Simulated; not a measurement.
# O8C3H4, a composed functional: a self-consistent calculation at fixed positions

Program: an electronic-structure code (development build), plane waves with its own PAW datasets. The cell is a crystal's, with a point defect. It was generated, and needn't be a real material.

## Input

Lengths are in Å, energies in eV and positions fractional. Keys for the starting density, mixing and convergence are left out.

```yaml
crystal:
  lattice:
    - [5.300019, 0.003569, -0.104545]
    - [0.003989, 6.037993, 0.05892]
    - [-2.472073, 0.046417, 5.074309]
  atoms:
    - { symbol: O, position: [0.315775, 0.607073, 0.173225] }
    - { symbol: O, position: [0.67984, 0.11209, 0.31873] }
    - { symbol: O, position: [0.680204, 0.392197, 0.829507] }
    - { symbol: O, position: [0.32534, 0.896701, 0.681213] }
    - { symbol: O, position: [0.166955, 0.391859, 0.794772] }
    - { symbol: O, position: [0.832077, 0.895324, 0.699162] }
    - { symbol: O, position: [0.830501, 0.605919, 0.201703] }
    - { symbol: O, position: [0.157254, 0.109042, 0.298223] }
    - { symbol: C, position: [0.354808, 0.507998, 0.00026] }
    - { symbol: C, position: [0.642118, 0.004476, 0.49107] }
    - { symbol: C, position: [0.641892, 0.4988, 0.996071] }
    - { symbol: H, position: [0.007314, 0.394262, 0.814374] }
    - { symbol: H, position: [0.995935, 0.896526, 0.681158] }
    - { symbol: H, position: [0.9977, 0.607582, 0.193814] }
    - { symbol: H, position: [0.007789, 0.101967, 0.313419] }
kpoints:
  mp_grid: { grid: [4, 3, 4], shift: [0.5, 0.5, 0.0] }
magnetization:
  spin_polarized: false
scf:
  occupations: { method: fermi_dirac }
  lower_state_search: "off"
hamiltonian:
  pseudopotentials: { kind: paw }
  xc: { exchange: pbe, correlation: vwn5 }
basis:
  ecutwfc: 420
```

## Result

- Free energy: -5423.6752 eV per cell, -361.5783 eV per atom (its zero depends on the PAW datasets)
- Energy extrapolated to zero smearing: -5423.5827 eV per cell
- Valence electrons: 64
- k-points at the start of the run: 24
- Spin: not polarised

Electrons near each atom are the smooth valence density's integral over a sphere (radii in Å: O 0.95, C 1.06, H 0.66). The spheres may overlap, only waves up to 11 Å⁻¹ are summed, and the values aren't ionic charges.

| Atom | Electrons |
|---|---|
| O 1 | 5.92 |
| O 2 | 5.83 |
| O 3 | 5.94 |
| O 4 | 5.22 |
| O 5 | 6.09 |
| O 6 | 6.07 |
| O 7 | 6.13 |
| O 8 | 5.70 |
| C 9 | 5.33 |
| C 10 | 4.87 |
| C 11 | 5.46 |
| H 12 | 1.25 |
| H 13 | 1.18 |
| H 14 | 1.23 |
| H 15 | 1.48 |

Long-wave Fourier components of the smooth valence density, as its integral over the cell times exp(-iG·r), in electrons:

| h k l | d, Å | Re | Im |
|---|---|---|---|
| 0 1 0 | 6.037 | -3.41 | -0.43 |
| 0 0 1 | 5.024 | 3.45 | -0.21 |
| 1 0 0 | 4.719 | -1.03 | 2.23 |
| 1 0 -1 | 4.658 | -2.54 | -1.67 |
| 0 1 1 | 3.899 | -19.8 | 0.24 |
| 0 1 -1 | 3.825 | -19.9 | 0.21 |
| 1 1 0 | 3.736 | 2.25 | 1.78 |
| 1 -1 -1 | 3.703 | 4.30 | -2.09 |
| 1 -1 0 | 3.700 | 1.25 | 2.17 |
| 1 1 -1 | 3.673 | 5.16 | -1.47 |
| 0 2 0 | 3.019 | 14.6 | -0.50 |
| 1 0 1 | 2.852 | -1.41 | -1.81 |
| 1 0 -2 | 2.812 | -3.49 | 1.68 |
| 2 0 -1 | 2.650 | -0.34 | 1.53 |

This state isn't known to be the ground state.
